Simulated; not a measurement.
# Zn7Se8, PBE: a self-consistent calculation at fixed positions

Program: an electronic-structure code (development build), plane waves with its own PAW datasets. The cell is a crystal's, with a point defect. It was generated, and needn't be a real material.

## Input

Lengths are in Å, energies in eV and positions fractional. Keys for the starting density, mixing and convergence are left out.

```yaml
crystal:
  lattice:
    - [0.0, 5.6718505, 5.6718505]
    - [5.6718505, 0.0, 5.6718505]
    - [5.6718505, 5.6718505, 0.0]
  atoms:
    - { symbol: Zn, position: [0.0, 0.0, 0.5] }
    - { symbol: Zn, position: [0.0, 0.5, 0.0] }
    - { symbol: Zn, position: [0.0, 0.5, 0.5] }
    - { symbol: Zn, position: [0.5, 0.0, 0.0] }
    - { symbol: Zn, position: [0.5, 0.0, 0.5] }
    - { symbol: Zn, position: [0.5, 0.5, 0.0] }
    - { symbol: Zn, position: [0.5, 0.5, 0.5] }
    - { symbol: Se, position: [0.125, 0.125, 0.125], spin: 0.25 }
    - { symbol: Se, position: [0.125, 0.125, 0.625], spin: 0.25 }
    - { symbol: Se, position: [0.125, 0.625, 0.125], spin: 0.25 }
    - { symbol: Se, position: [0.125, 0.625, 0.625] }
    - { symbol: Se, position: [0.625, 0.125, 0.125], spin: 0.25 }
    - { symbol: Se, position: [0.625, 0.125, 0.625] }
    - { symbol: Se, position: [0.625, 0.625, 0.125] }
    - { symbol: Se, position: [0.625, 0.625, 0.625] }
kpoints:
  mp_grid: { grid: [3, 3, 3], shift: [0.0, 0.0, 0.0] }
magnetization:
  spin_polarized: true
scf:
  occupations: { method: fermi_dirac }
hamiltonian:
  pseudopotentials: { kind: paw }
  xc: pbe
basis:
  ecutwfc: 420
total_charge: -1
```

## Result

- Free energy: -66988.0468 eV per cell, -4465.8698 eV per atom (its zero depends on the PAW datasets)
- Energy extrapolated to zero smearing: -66987.9580 eV per cell
- Valence electrons: 213
- k-points at the start of the run: 4
- Spin: collinear, with every site's spin moment under 0.01 μB

Electrons near each atom are the smooth valence density's integral over a sphere (radii in Å: Zn 1.40, Se 1.40). The spheres may overlap, only waves up to 11 Å⁻¹ are summed, and the values aren't ionic charges.

| Atom | Electrons |
|---|---|
| Zn 1 | 11.30 |
| Zn 2 | 11.30 |
| Zn 3 | 11.30 |
| Zn 4 | 11.30 |
| Zn 5 | 11.30 |
| Zn 6 | 11.30 |
| Zn 7 | 11.28 |
| Se 8 | 15.00 |
| Se 9 | 15.00 |
| Se 10 | 15.00 |
| Se 11 | 15.14 |
| Se 12 | 15.00 |
| Se 13 | 15.14 |
| Se 14 | 15.14 |
| Se 15 | 15.14 |

Long-wave Fourier components of the smooth valence density, as its integral over the cell times exp(-iG·r), in electrons:

| h k l | d, Å | Re | Im |
|---|---|---|---|
| 0 0 1 | 6.549 | -10.8 | -0.12 |
| 0 1 0 | 6.549 | -10.8 | -0.12 |
| 1 0 0 | 6.549 | -10.8 | -0.12 |
| 1 1 1 | 6.549 | -10.8 | 0.12 |
| 0 1 1 | 5.672 | -10.6 | 0.00 |
| 1 0 1 | 5.672 | -10.6 | 0.00 |
| 1 1 0 | 5.672 | -10.6 | 0.00 |
| 0 1 -1 | 4.011 | -9.47 | 0.00 |
| 1 0 -1 | 4.011 | -9.47 | 0.00 |
| 1 1 2 | 4.011 | -9.47 | 0.00 |
| 1 -1 0 | 4.011 | -9.47 | 0.00 |
| 1 2 1 | 4.011 | -9.47 | 0.00 |
| 2 1 1 | 4.011 | -9.47 | 0.00 |
| 0 1 2 | 3.420 | -8.92 | 0.07 |

This state isn't known to be the ground state.
